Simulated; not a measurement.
# Rh3B2Ho, a composed functional: a self-consistent calculation at fixed positions

Program: an electronic-structure code (development build), plane waves with its own PAW datasets. The cell is a known structure type with other elements put in, at an estimated volume. It was generated, and needn't be a real material.

## Input

Lengths are in Å, energies in eV and positions fractional. Keys for the starting density, mixing and convergence are left out.

```yaml
crystal:
  lattice:
    - [5.426734, 0.0, 0.0]
    - [2.713367, -4.702153, 0.0]
    - [0.049241, 0.0, -3.141814]
  atoms:
    - { symbol: Rh, position: [0.5, 0.5, 0.5] }
    - { symbol: Rh, position: [0.0, 0.5, 0.5] }
    - { symbol: B, position: [0.336, 0.328, 0.0] }
    - { symbol: B, position: [0.664, 0.672, 0.0] }
    - { symbol: Ho, position: [0.0, 0.0, 0.0] }
    - { symbol: Rh, position: [0.5, 0.0, 0.5] }
kpoints:
  mp_grid: { grid: [4, 4, 6], shift: [0.0, 0.0, 0.5] }
magnetization:
  spin_polarized: false
scf:
  occupations: { method: fermi_dirac, width: 0.073 }
  lower_state_search: "off"
hamiltonian:
  pseudopotentials: { kind: paw }
  xc: { exchange: pbe, correlation: none }
basis:
  ecutwfc: 420
```

## Result

- Free energy: -30528.1509 eV per cell, -5088.0251 eV per atom (its zero depends on the PAW datasets)
- Energy extrapolated to zero smearing: -30527.9126 eV per cell
- Valence electrons: 78
- k-points at the start of the run: 30
- Spin: not polarised

Electrons near each atom are the smooth valence density's integral over a sphere (radii in Å: Rh 1.40, B 1.15, Ho 1.40). The spheres may overlap, only waves up to 11 Å⁻¹ are summed, and the values aren't ionic charges.

| Atom | Electrons |
|---|---|
| Rh 1 | 16.59 |
| Rh 2 | 16.59 |
| B 3 | 2.99 |
| B 4 | 2.99 |
| Ho 5 | 19.01 |
| Rh 6 | 16.64 |

Long-wave Fourier components of the smooth valence density, as its integral over the cell times exp(-iG·r), in electrons:

| h k l | d, Å | Re | Im |
|---|---|---|---|
| 0 1 0 | 4.702 | 1.12 | 0.00 |
| 1 0 0 | 4.700 | 0.93 | 0.00 |
| 1 1 0 | 4.700 | 0.93 | 0.00 |
| 0 0 1 | 3.142 | -16.4 | 0.00 |
| 1 2 0 | 2.714 | 4.96 | 0.00 |
| 1 -1 0 | 2.714 | 4.96 | 0.00 |
| 2 1 0 | 2.713 | 4.96 | 0.00 |
| 1 0 1 | 2.628 | 20.6 | 0.00 |
| 1 1 1 | 2.628 | 20.6 | 0.00 |
| 0 1 1 | 2.612 | 20.6 | 0.00 |
| 0 1 -1 | 2.612 | 20.6 | 0.00 |
| 1 0 -1 | 2.596 | 20.4 | 0.00 |
| 1 1 -1 | 2.596 | 20.4 | 0.00 |
| 0 2 0 | 2.351 | 35.1 | 0.00 |

A later search on this cell and these settings reached a state 1.3 meV per atom lower, so the state above isn't the ground state.
